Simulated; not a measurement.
# RbZn4As3, PBE: a self-consistent calculation at fixed positions

Program: an electronic-structure code (development build), plane waves with its own PAW datasets. The cell is a known structure type with other elements put in, then strained and with its atoms displaced. It was generated, and needn't be a real material.

## Input

Lengths are in Å, energies in eV and positions fractional. Keys for the starting density, mixing and convergence are left out.

```yaml
crystal:
  lattice:
    - [4.004581, 0.047497, -0.019658]
    - [0.047497, 4.070696, 0.090878]
    - [-0.048761, 0.225422, 9.908847]
  atoms:
    - { symbol: Rb, position: [0.002803, 0.993926, 0.499175] }
    - { symbol: Zn, position: [0.01752, 0.513395, 0.165318] }
    - { symbol: Zn, position: [0.506327, 0.016308, 0.155418] }
    - { symbol: Zn, position: [0.99529, 0.50134, 0.844407] }
    - { symbol: Zn, position: [0.48655, 0.01245, 0.849069] }
    - { symbol: As, position: [0.499579, 0.519434, 0.286246] }
    - { symbol: As, position: [0.486233, 0.509962, 0.717978] }
    - { symbol: As, position: [0.005401, 0.018858, 0.000765] }
kpoints:
  mp_grid: { grid: [5, 5, 2], shift: [0.0, 0.0, 0.5] }
magnetization:
  spin_polarized: false
scf:
  occupations: { method: fermi_dirac }
  lower_state_search: "off"
hamiltonian:
  pseudopotentials: { kind: paw }
  xc: pbe
basis:
  ecutwfc: 420
```

## Result

- Free energy: -31113.1781 eV per cell, -3889.1473 eV per atom (its zero depends on the PAW datasets)
- Energy extrapolated to zero smearing: -31113.1678 eV per cell
- Valence electrons: 102
- k-points at the start of the run: 25
- Spin: not polarised

Electrons near each atom are the smooth valence density's integral over a sphere (radii in Å: Rb 1.40, Zn 1.40, As 1.40). The spheres may overlap, only waves up to 11 Å⁻¹ are summed, and the values aren't ionic charges.

| Atom | Electrons |
|---|---|
| Rb 1 | 7.45 |
| Zn 2 | 11.53 |
| Zn 3 | 11.48 |
| Zn 4 | 11.53 |
| Zn 5 | 11.50 |
| As 6 | 14.38 |
| As 7 | 14.34 |
| As 8 | 14.46 |

Long-wave Fourier components of the smooth valence density, as its integral over the cell times exp(-iG·r), in electrons:

| h k l | d, Å | Re | Im |
|---|---|---|---|
| 0 0 1 | 9.901 | 25.5 | -0.58 |
| 0 0 2 | 4.950 | -20.1 | 1.31 |
| 0 1 0 | 4.067 | -6.45 | 0.17 |
| 1 0 0 | 4.004 | -6.40 | -2.76 |
| 0 1 1 | 3.823 | 12.9 | -2.64 |
| 1 0 -1 | 3.725 | 9.60 | -0.52 |
| 0 1 -1 | 3.703 | 10.6 | -2.46 |
| 1 0 1 | 3.698 | 11.1 | -0.90 |
| 0 0 3 | 3.300 | -15.7 | 1.59 |
| 0 1 2 | 3.215 | 35.7 | -3.52 |
| 1 0 -2 | 3.129 | 32.6 | 1.11 |
| 1 0 2 | 3.097 | 31.5 | 0.67 |
| 0 1 -2 | 3.075 | 34.4 | -1.78 |
| 1 1 0 | 2.888 | 0.66 | 0.17 |

This state isn't known to be the ground state.
